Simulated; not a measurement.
# KNdS2, BLYP with spin-orbit coupling: a self-consistent calculation at fixed positions

Program: an electronic-structure code (development build), plane waves with its own PAW datasets. The cell is strained, with displaced atoms. It was generated, and needn't be a real material.

## Input

Lengths are in Å, energies in eV and positions fractional. Keys for the starting density, mixing and convergence are left out.

```yaml
crystal:
  lattice:
    - [4.191376, 0.038217, 0.036564]
    - [-2.062591, 3.574726, -0.03844]
    - [-2.020534, 1.138017, 7.324418]
  atoms:
    - { symbol: K, position: [0.016837, 0.122662, 0.968886] }
    - { symbol: Nd, position: [0.471738, 0.411592, 0.51204], spin: 3, spin_axis: [-0.26173, -0.64512, 0.71786] }
    - { symbol: S, position: [0.253162, 0.731754, 0.746843] }
    - { symbol: S, position: [0.652873, 0.243302, 0.277995] }
kpoints:
  mp_grid: { grid: [5, 5, 3], shift: [0.5, 0.5, 0.0] }
magnetization:
  noncollinear: true
  spin_orbit: true
scf:
  occupations: { method: fermi_dirac, width: 0.0537 }
hamiltonian:
  pseudopotentials: { kind: paw_fr }
  xc: blyp
basis:
  ecutwfc: 420
```

## Result

- Free energy: -10721.5290 eV per cell, -2680.3823 eV per atom (its zero depends on the PAW datasets)
- Energy extrapolated to zero smearing: -10721.5288 eV per cell
- Valence electrons: 35
- k-points at the start of the run: 75
- Spin: spinor wavefunctions
- Total spin moment of the cell: about (-2.1, 1.9, 0.8) μB

Electrons near each atom are the smooth valence density's integral over a sphere (radii in Å: K 1.40, Nd 1.40, S 1.32). The spheres may overlap, only waves up to 11 Å⁻¹ are summed, and the values aren't ionic charges. The spin moments are the program's own, under a smooth weight round each atom that overlaps its neighbours', so an atom can show some of a neighbour's spin and they needn't add up to the total.

| Atom | Electrons | Spin moment (x, y, z), μB |
|---|---|---|
| K 1 | 7.96 | 0.00, 0.00, 0.00 |
| Nd 2 | 11.52 | -2.02, 1.83, 0.73 |
| S 3 | 5.42 | 0.02, -0.02, -0.01 |
| S 4 | 5.39 | 0.03, -0.03, -0.01 |

Long-wave Fourier components of the smooth valence density, as its integral over the cell times exp(-iG·r), in electrons:

| h k l | d, Å | Re | Im |
|---|---|---|---|
| 0 0 1 | 7.348 | -5.16 | 2.51 |
| 0 0 2 | 3.674 | 6.46 | 2.14 |
| 1 0 0 | 3.606 | -4.17 | -2.70 |
| 0 1 0 | 3.553 | -2.76 | -8.19 |
| 1 -1 -1 | 3.533 | 0.64 | 5.89 |
| 1 0 -1 | 3.455 | 7.14 | -2.01 |
| 1 -1 0 | 3.436 | 5.40 | -0.72 |
| 0 1 1 | 3.405 | 4.90 | 0.47 |
| 1 0 1 | 3.056 | 17.3 | 2.34 |
| 0 1 -1 | 3.026 | 13.8 | 0.61 |
| 1 -1 -2 | 2.981 | 15.4 | 1.60 |
| 1 -1 1 | 2.813 | -3.47 | 6.14 |
| 1 0 -2 | 2.798 | 0.61 | -3.12 |
| 0 1 2 | 2.770 | 0.05 | -4.23 |

This state isn't known to be the ground state. An open f shell has many self-consistent states, and a run often ends in a higher one.
